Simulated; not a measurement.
# Si2As2Ta2, a composed functional: a self-consistent calculation at fixed positions

Program: an electronic-structure code (development build), plane waves with its own PAW datasets. The cell is strained, with displaced atoms. It was generated, and needn't be a real material.

## Input

Lengths are in Å, energies in eV and positions fractional. Keys for the starting density, mixing and convergence are left out.

```yaml
crystal:
  lattice:
    - [3.536349, -0.049637, 0.069564]
    - [-0.049637, 3.571192, -0.021521]
    - [0.156205, -0.048325, 8.063974]
  atoms:
    - { symbol: Si, position: [0.985395, 0.054544, 0.991042] }
    - { symbol: Si, position: [0.486511, 0.487633, 0.990384] }
    - { symbol: As, position: [0.517937, 0.967518, 0.599137] }
    - { symbol: As, position: [0.003571, 0.559184, 0.406007] }
    - { symbol: Ta, position: [0.517597, 0.009845, 0.243233] }
    - { symbol: Ta, position: [0.040399, 0.464712, 0.731904] }
kpoints:
  mp_grid: { grid: [3, 3, 1], shift: [0, 0, 0] }
magnetization:
  spin_polarized: false
scf:
  occupations: { method: fermi_dirac }
hamiltonian:
  pseudopotentials: { kind: paw }
  xc:
    exchange: pbe
    correlation: pbe
    exx: { coeff: 0.454, omega: 0.134 }
basis:
  ecutwfc: 420
```

## Result

The hybrid ran on the mesh above. Its free energy and density were then corrected to a 5×5×3 mesh, by adding the change that a PBE run showed between the two meshes.

- Free energy: -30859.3198 eV per cell, -5143.2200 eV per atom (its zero depends on the PAW datasets)
- Valence electrons: 64
- k-points at the start of the run: 5
- Spin: not polarised

Electrons near each atom are the smooth valence density's integral over a sphere (radii in Å: Si 1.40, As 1.40, Ta 1.40). The spheres may overlap, only waves up to 11 Å⁻¹ are summed, and the values aren't ionic charges.

| Atom | Electrons |
|---|---|
| Si 1 | 3.76 |
| Si 2 | 3.73 |
| As 3 | 14.27 |
| As 4 | 14.22 |
| Ta 5 | 11.06 |
| Ta 6 | 11.21 |

Long-wave Fourier components of the smooth valence density, as its integral over the cell times exp(-iG·r), in electrons:

| h k l | d, Å | Re | Im |
|---|---|---|---|
| 0 0 1 | 8.059 | -17.2 | 0.70 |
| 0 0 2 | 4.029 | -4.88 | -2.49 |
| 0 1 0 | 3.570 | 0.59 | 3.36 |
| 1 0 0 | 3.533 | -0.11 | -0.10 |
| 1 0 1 | 3.283 | 0.43 | 1.47 |
| 0 1 -1 | 3.278 | -1.28 | -2.82 |
| 0 1 1 | 3.251 | 2.87 | -7.78 |
| 1 0 -1 | 3.191 | -3.04 | -2.20 |
| 1 0 2 | 2.709 | 1.77 | 17.8 |
| 0 1 -2 | 2.687 | 0.94 | 19.0 |
| 0 0 3 | 2.686 | 7.05 | 0.25 |
| 0 1 2 | 2.657 | -2.20 | -12.8 |
| 1 0 -2 | 2.607 | -0.17 | -15.3 |
| 1 -1 0 | 2.547 | -25.6 | 2.70 |

This state isn't known to be the ground state.
